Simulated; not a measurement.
# Sr2P2O8, a composed functional: a self-consistent calculation at fixed positions

Program: an electronic-structure code (development build), plane waves with its own PAW datasets. The cell is a known structure type with other elements put in, then strained and with its atoms displaced. It was generated, and needn't be a real material.

## Input

Lengths are in Å, energies in eV and positions fractional. Keys for the starting density, mixing and convergence are left out.

```yaml
crystal:
  lattice:
    - [-3.352568, 3.181815, 3.028188]
    - [3.27722, -3.208336, 2.972758]
    - [3.445403, 3.30117, -3.058294]
  atoms:
    - { symbol: Sr, position: [0.932474, 0.147683, 0.78823] }
    - { symbol: Sr, position: [0.12547, 0.886754, 0.240439] }
    - { symbol: P, position: [0.634689, 0.405245, 0.236052] }
    - { symbol: P, position: [0.380532, 0.633016, 0.778693] }
    - { symbol: O, position: [0.620786, 0.211675, 0.430239] }
    - { symbol: O, position: [0.207678, 0.272212, 0.561213] }
    - { symbol: O, position: [0.294523, 0.216628, 0.088398] }
    - { symbol: O, position: [0.208408, 0.626274, 0.927838] }
    - { symbol: O, position: [0.351377, 0.817734, 0.609153] }
    - { symbol: O, position: [0.782827, 0.349063, 0.060428] }
    - { symbol: O, position: [0.701929, 0.798144, 0.911876] }
    - { symbol: O, position: [0.8146, 0.739192, 0.425168] }
kpoints:
  mp_grid: { grid: [4, 4, 4], shift: [0.0, 0.5, 0.5] }
magnetization:
  spin_polarized: false
scf:
  occupations: { method: fermi_dirac }
  lower_state_search: "off"
hamiltonian:
  pseudopotentials: { kind: paw }
  xc: { exchange: { rpw86: 0.86, slater: 0.14 }, correlation: lyp }
basis:
  ecutwfc: 420
```

## Result

- Free energy: -13196.9573 eV per cell, -1099.7464 eV per atom (its zero depends on the PAW datasets)
- Energy extrapolated to zero smearing: -13196.8439 eV per cell
- Valence electrons: 78
- k-points at the start of the run: 32
- Spin: not polarised

Electrons near each atom are the smooth valence density's integral over a sphere (radii in Å: Sr 1.40, P 1.39, O 0.95). The spheres may overlap, only waves up to 11 Å⁻¹ are summed, and the values aren't ionic charges.

| Atom | Electrons |
|---|---|
| Sr 1 | 8.81 |
| Sr 2 | 8.70 |
| P 3 | 9.57 |
| P 4 | 10.24 |
| O 5 | 5.68 |
| O 6 | 5.81 |
| O 7 | 6.07 |
| O 8 | 6.05 |
| O 9 | 5.78 |
| O 10 | 5.92 |
| O 11 | 6.09 |
| O 12 | 5.96 |

Long-wave Fourier components of the smooth valence density, as its integral over the cell times exp(-iG·r), in electrons:

| h k l | d, Å | Re | Im |
|---|---|---|---|
| 0 0 1 | 4.731 | 3.05 | 0.86 |
| 1 -1 0 | 4.601 | 1.81 | -1.21 |
| 1 0 -1 | 4.532 | -0.01 | 0.44 |
| 0 1 -1 | 4.421 | -1.62 | -0.18 |
| 0 1 0 | 4.420 | 3.22 | -1.40 |
| 1 0 0 | 4.384 | 2.96 | -2.60 |
| 1 -1 -1 | 3.360 | 20.7 | 4.99 |
| 1 -1 1 | 3.240 | -22.5 | 2.09 |
| 1 1 -1 | 3.000 | -0.72 | -1.16 |
| 1 0 -2 | 2.725 | 8.21 | 0.22 |
| 0 1 -2 | 2.668 | 4.25 | -2.44 |
| 0 1 1 | 2.667 | -7.06 | -0.36 |
| 2 -1 -1 | 2.666 | -3.80 | -2.19 |
| 1 0 1 | 2.629 | 5.38 | 0.65 |

This state isn't known to be the ground state.
